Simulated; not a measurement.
# Rh4Mg4Pr4, a composed functional: a self-consistent calculation at fixed positions

Program: an electronic-structure code (development build), plane waves with its own PAW datasets. The cell is strained, with displaced atoms. It was generated, and needn't be a real material.

## Input

Lengths are in Å, energies in eV and positions fractional. Keys for the starting density, mixing and convergence are left out.

```yaml
crystal:
  lattice:
    - [6.916097, -0.087769, -0.020002]
    - [-0.050595, 3.974507, 0.031677]
    - [-0.0241, 0.066211, 8.682506]
  atoms:
    - { symbol: Rh, position: [0.253851, 0.267401, 0.375241] }
    - { symbol: Rh, position: [0.247922, 0.722621, 0.871133] }
    - { symbol: Rh, position: [0.75463, 0.25264, 0.131831] }
    - { symbol: Rh, position: [0.737033, 0.726863, 0.630907] }
    - { symbol: Mg, position: [0.144784, 0.246327, 0.057269] }
    - { symbol: Mg, position: [0.355607, 0.773555, 0.563158] }
    - { symbol: Mg, position: [0.616758, 0.227472, 0.451378] }
    - { symbol: Mg, position: [0.866703, 0.729357, 0.939505] }
    - { symbol: Pr, position: [0.042724, 0.283981, 0.681986] }
    - { symbol: Pr, position: [0.462938, 0.728608, 0.188426] }
    - { symbol: Pr, position: [0.522864, 0.261366, 0.810461] }
    - { symbol: Pr, position: [0.971, 0.755517, 0.329425] }
kpoints:
  mp_grid: { grid: [3, 5, 2], shift: [0.0, 0.5, 0.0] }
magnetization:
  spin_polarized: false
scf:
  occupations: { method: fermi_dirac }
  lower_state_search: "off"
hamiltonian:
  pseudopotentials: { kind: paw }
  xc: { exchange: { rpw86: 0.31, rpbe: 0.69 }, correlation: pbesol }
basis:
  ecutwfc: 420
```

## Result

- Free energy: -61331.2213 eV per cell, -5110.9351 eV per atom (its zero depends on the PAW datasets)
- Energy extrapolated to zero smearing: -61330.4423 eV per cell
- Valence electrons: 160
- k-points at the start of the run: 16
- Spin: not polarised

Electrons near each atom are the smooth valence density's integral over a sphere (radii in Å: Rh 1.40, Mg 1.40, Pr 1.40). The spheres may overlap, only waves up to 11 Å⁻¹ are summed, and the values aren't ionic charges.

| Atom | Electrons |
|---|---|
| Rh 1 | 16.47 |
| Rh 2 | 16.47 |
| Rh 3 | 16.33 |
| Rh 4 | 16.41 |
| Mg 5 | 9.24 |
| Mg 6 | 9.34 |
| Mg 7 | 9.29 |
| Mg 8 | 9.20 |
| Pr 9 | 10.60 |
| Pr 10 | 10.58 |
| Pr 11 | 10.61 |
| Pr 12 | 10.56 |

Long-wave Fourier components of the smooth valence density, as its integral over the cell times exp(-iG·r), in electrons:

| h k l | d, Å | Re | Im |
|---|---|---|---|
| 0 0 1 | 8.682 | -2.16 | 1.62 |
| 1 0 0 | 6.914 | -1.85 | -3.43 |
| 1 0 -1 | 5.423 | 7.07 | 1.17 |
| 1 0 1 | 5.394 | 8.03 | -0.21 |
| 0 0 2 | 4.341 | -0.33 | -0.22 |
| 0 1 0 | 3.973 | -7.34 | -0.22 |
| 1 0 -2 | 3.685 | -28.9 | -2.65 |
| 1 0 2 | 3.667 | 31.0 | 0.88 |
| 0 1 1 | 3.634 | -23.1 | -3.21 |
| 0 1 -1 | 3.592 | 18.5 | 3.28 |
| 1 -1 0 | 3.483 | -0.65 | 0.06 |
| 2 0 0 | 3.457 | -27.0 | -0.92 |
| 1 1 0 | 3.408 | -2.71 | 1.85 |
| 1 -1 -1 | 3.251 | -12.6 | 2.84 |

This state isn't known to be the ground state.
